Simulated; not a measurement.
# Na3CaH4, a composed functional: a self-consistent calculation at fixed positions

Program: an electronic-structure code (development build), plane waves with its own PAW datasets. The cell is a crystal's, with a point defect. It was generated, and needn't be a real material.

## Input

Lengths are in Å, energies in eV and positions fractional. Keys for the starting density, mixing and convergence are left out.

```yaml
crystal:
  lattice:
    - [-2.513241, 4.991352, 2.541336]
    - [2.417546, -2.452234, 4.900095]
    - [2.436929, 2.460339, -0.005639]
  atoms:
    - { symbol: Na, position: [0.010605, 0.997483, 0.000699] }
    - { symbol: Ca, position: [0.007222, 0.507851, 0.52605] }
    - { symbol: Na, position: [0.485278, 0.738728, 0.751793] }
    - { symbol: Na, position: [0.505458, 0.246394, 0.224073] }
    - { symbol: H, position: [0.257091, 0.367424, 0.848001] }
    - { symbol: H, position: [0.237203, 0.870393, 0.411699] }
    - { symbol: H, position: [0.747184, 0.120775, 0.640186] }
    - { symbol: H, position: [0.746555, 0.608967, 0.156647] }
kpoints:
  mp_grid: { grid: [3, 3, 5], shift: [0.0, 0.0, 0.5] }
magnetization:
  spin_polarized: false
scf:
  occupations: { method: fermi_dirac }
  lower_state_search: "off"
hamiltonian:
  pseudopotentials: { kind: paw }
  xc: { exchange: r2scan, correlation: pbe }
total_charge: 1
basis:
  ecutwfc: 500
```

## Result

- Free energy: -6358.8165 eV per cell, -794.8521 eV per atom (its zero depends on the PAW datasets)
- Energy extrapolated to zero smearing: -6358.8165 eV per cell
- Valence electrons: 40
- k-points at the start of the run: 23
- Spin: not polarised

Electrons near each atom are the smooth valence density's integral over a sphere (radii in Å: Na 1.40, Ca 1.40, H 0.66). The spheres may overlap, only waves up to 11 Å⁻¹ are summed, and the values aren't ionic charges.

| Atom | Electrons |
|---|---|
| Na 1 | 8.22 |
| Ca 2 | 8.28 |
| Na 3 | 8.20 |
| Na 4 | 8.21 |
| H 5 | 0.63 |
| H 6 | 0.63 |
| H 7 | 0.61 |
| H 8 | 0.62 |

Long-wave Fourier components of the smooth valence density, as its integral over the cell times exp(-iG·r), in electrons:

| h k l | d, Å | Re | Im |
|---|---|---|---|
| 0 1 0 | 5.908 | -0.41 | 0.42 |
| 1 0 0 | 5.798 | 0.04 | -1.32 |
| 1 -1 0 | 4.526 | -0.28 | -0.79 |
| 1 1 0 | 3.835 | 2.13 | 0.40 |
| 1 0 1 | 3.323 | 0.92 | 0.84 |
| 0 0 1 | 3.313 | 1.85 | 1.25 |
| 1 -1 1 | 2.966 | -1.39 | -2.20 |
| 0 2 0 | 2.954 | -0.99 | -1.54 |
| 0 1 1 | 2.940 | -0.96 | -2.70 |
| 2 0 0 | 2.899 | 21.8 | -0.73 |
| 0 1 -1 | 2.841 | 21.7 | -0.07 |
| 1 1 1 | 2.832 | 21.4 | 0.31 |
| 1 -2 0 | 2.826 | 21.7 | -0.93 |
| 2 -1 0 | 2.790 | 2.41 | -0.90 |

This state isn't known to be the ground state.
